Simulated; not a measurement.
# K2Sn2Sb2, r2SCAN: a self-consistent calculation at fixed positions

Program: an electronic-structure code (development build), plane waves with its own PAW datasets. The cell is strained, with displaced atoms. It was generated, and needn't be a real material.

## Input

Lengths are in Å, energies in eV and positions fractional. Keys for the starting density, mixing and convergence are left out.

```yaml
crystal:
  lattice:
    - [2.171424, 3.761934, 0.001713]
    - [-2.174435, 3.763672, -0.000189]
    - [0.005745, 0.002659, 13.109669]
  atoms:
    - { symbol: K, position: [0.335254, 0.261336, 0.696885] }
    - { symbol: K, position: [0.631551, 0.733028, 0.204686] }
    - { symbol: Sn, position: [0.914479, 0.080721, 0.995026] }
    - { symbol: Sn, position: [0.915489, 0.011313, 0.520505] }
    - { symbol: Sb, position: [0.371413, 0.265269, 0.387564] }
    - { symbol: Sb, position: [0.659795, 0.751733, 0.864606] }
kpoints:
  mp_grid: { grid: [5, 5, 2], shift: [0.0, 0.0, 0.5] }
magnetization:
  spin_polarized: false
scf:
  occupations: { method: gaussian, width: 0.0213 }
  lower_state_search: "off"
hamiltonian:
  pseudopotentials: { kind: paw }
  xc: r2scan
basis:
  ecutwfc: 500
```

## Result

- Free energy: -28161.3727 eV per cell, -4693.5621 eV per atom (its zero depends on the PAW datasets)
- Energy extrapolated to zero smearing: -28161.3724 eV per cell
- Valence electrons: 76
- k-points at the start of the run: 25
- Spin: not polarised

Electrons near each atom are the smooth valence density's integral over a sphere (radii in Å: K 1.40, Sn 1.40, Sb 1.40). The spheres may overlap, only waves up to 11 Å⁻¹ are summed, and the values aren't ionic charges.

| Atom | Electrons |
|---|---|
| K 1 | 7.90 |
| K 2 | 7.84 |
| Sn 3 | 12.14 |
| Sn 4 | 12.18 |
| Sb 5 | 13.13 |
| Sb 6 | 13.14 |

Long-wave Fourier components of the smooth valence density, as the integral over the cell of the density times exp(-iG·r), in electrons:

| h k l | d, Å | Re | Im |
|---|---|---|---|
| 0 0 1 | 13.110 | -1.77 | 3.54 |
| 0 0 2 | 6.555 | 12.0 | 15.1 |
| 0 0 3 | 4.370 | -2.19 | 2.26 |
| 0 1 0 | 3.765 | 16.2 | -5.33 |
| 1 1 0 | 3.763 | -6.35 | 5.84 |
| 1 0 0 | 3.762 | -3.32 | 10.3 |
| 0 1 -1 | 3.619 | 2.79 | 11.7 |
| 0 1 1 | 3.618 | -3.38 | 16.5 |
| 1 1 1 | 3.617 | 2.10 | -17.4 |
| 1 0 1 | 3.617 | -1.58 | 17.1 |
| 1 1 -1 | 3.616 | -0.33 | -14.0 |
| 1 0 -1 | 3.615 | 4.87 | 11.6 |
| 0 0 4 | 3.277 | 1.44 | 7.29 |
| 0 1 -2 | 3.265 | 17.1 | -5.75 |

This state isn't known to be the ground state.
